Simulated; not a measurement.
# La2Fe2As2C2, a composed functional: a self-consistent calculation at fixed positions

Program: an electronic-structure code (development build), plane waves with its own PAW datasets. The cell is a known structure type with other elements put in, at an estimated volume. It was generated, and needn't be a real material.

## Input

Lengths are in Å, energies in eV and positions fractional. Keys for the starting density, mixing and convergence are left out.

```yaml
crystal:
  lattice:
    - [4.07944, 0.0, 0.0]
    - [0.0, 4.07944, 0.0]
    - [0.0, 0.0, 8.836447]
  atoms:
    - { symbol: La, position: [0.25, 0.25, 0.14154] }
    - { symbol: La, position: [0.75, 0.75, 0.85846] }
    - { symbol: Fe, position: [0.75, 0.25, 0.5] }
    - { symbol: Fe, position: [0.25, 0.75, 0.5] }
    - { symbol: As, position: [0.25, 0.25, 0.6512] }
    - { symbol: As, position: [0.75, 0.75, 0.3488] }
    - { symbol: C, position: [0.75, 0.25, 0.0] }
    - { symbol: C, position: [0.25, 0.75, 0.0] }
kpoints:
  mp_grid: { grid: [5, 5, 2], shift: [0.0, 0.0, 0.5] }
magnetization:
  spin_polarized: false
scf:
  occupations: { method: fermi_dirac }
  lower_state_search: "off"
hamiltonian:
  pseudopotentials: { kind: paw }
  xc: { exchange: { rpbe: 0.37, pbe: 0.63 }, correlation: lyp }
basis:
  ecutwfc: 420
```

## Result

- Free energy: -31679.5531 eV per cell, -3959.9441 eV per atom (its zero depends on the PAW datasets)
- Energy extrapolated to zero smearing: -31679.3867 eV per cell
- Valence electrons: 92
- k-points at the start of the run: 6
- Spin: not polarised

Electrons near each atom are the smooth valence density's integral over a sphere (radii in Å: La 1.40, Fe 1.40, As 1.40, C 1.06). The spheres may overlap, only waves up to 11 Å⁻¹ are summed, and the values aren't ionic charges.

| Atom | Electrons |
|---|---|
| La 1 | 8.50 |
| La 2 | 8.50 |
| Fe 3 | 15.70 |
| Fe 4 | 15.70 |
| As 5 | 14.24 |
| As 6 | 14.24 |
| C 7 | 3.64 |
| C 8 | 3.64 |

Long-wave Fourier components of the smooth valence density, as its integral over the cell times exp(-iG·r), in electrons:

| h k l | d, Å | Re | Im |
|---|---|---|---|
| 0 0 1 | 8.836 | -27.3 | 0.00 |
| 0 0 2 | 4.418 | 23.1 | 0.00 |
| 0 1 1 | 3.704 | 9.94 | 0.00 |
| 0 1 -1 | 3.704 | -9.94 | 0.00 |
| 1 0 1 | 3.704 | 9.94 | 0.00 |
| 1 0 -1 | 3.704 | -9.94 | 0.00 |
| 0 1 2 | 2.997 | -27.0 | 0.00 |
| 0 1 -2 | 2.997 | 27.0 | 0.00 |
| 1 0 2 | 2.997 | -27.0 | 0.00 |
| 1 0 -2 | 2.997 | 27.0 | 0.00 |
| 0 0 3 | 2.946 | -5.90 | 0.00 |
| 1 1 0 | 2.885 | -0.16 | 0.00 |
| 1 -1 0 | 2.885 | 0.16 | 0.00 |
| 1 1 1 | 2.742 | -10.7 | 0.00 |

This state isn't known to be the ground state.
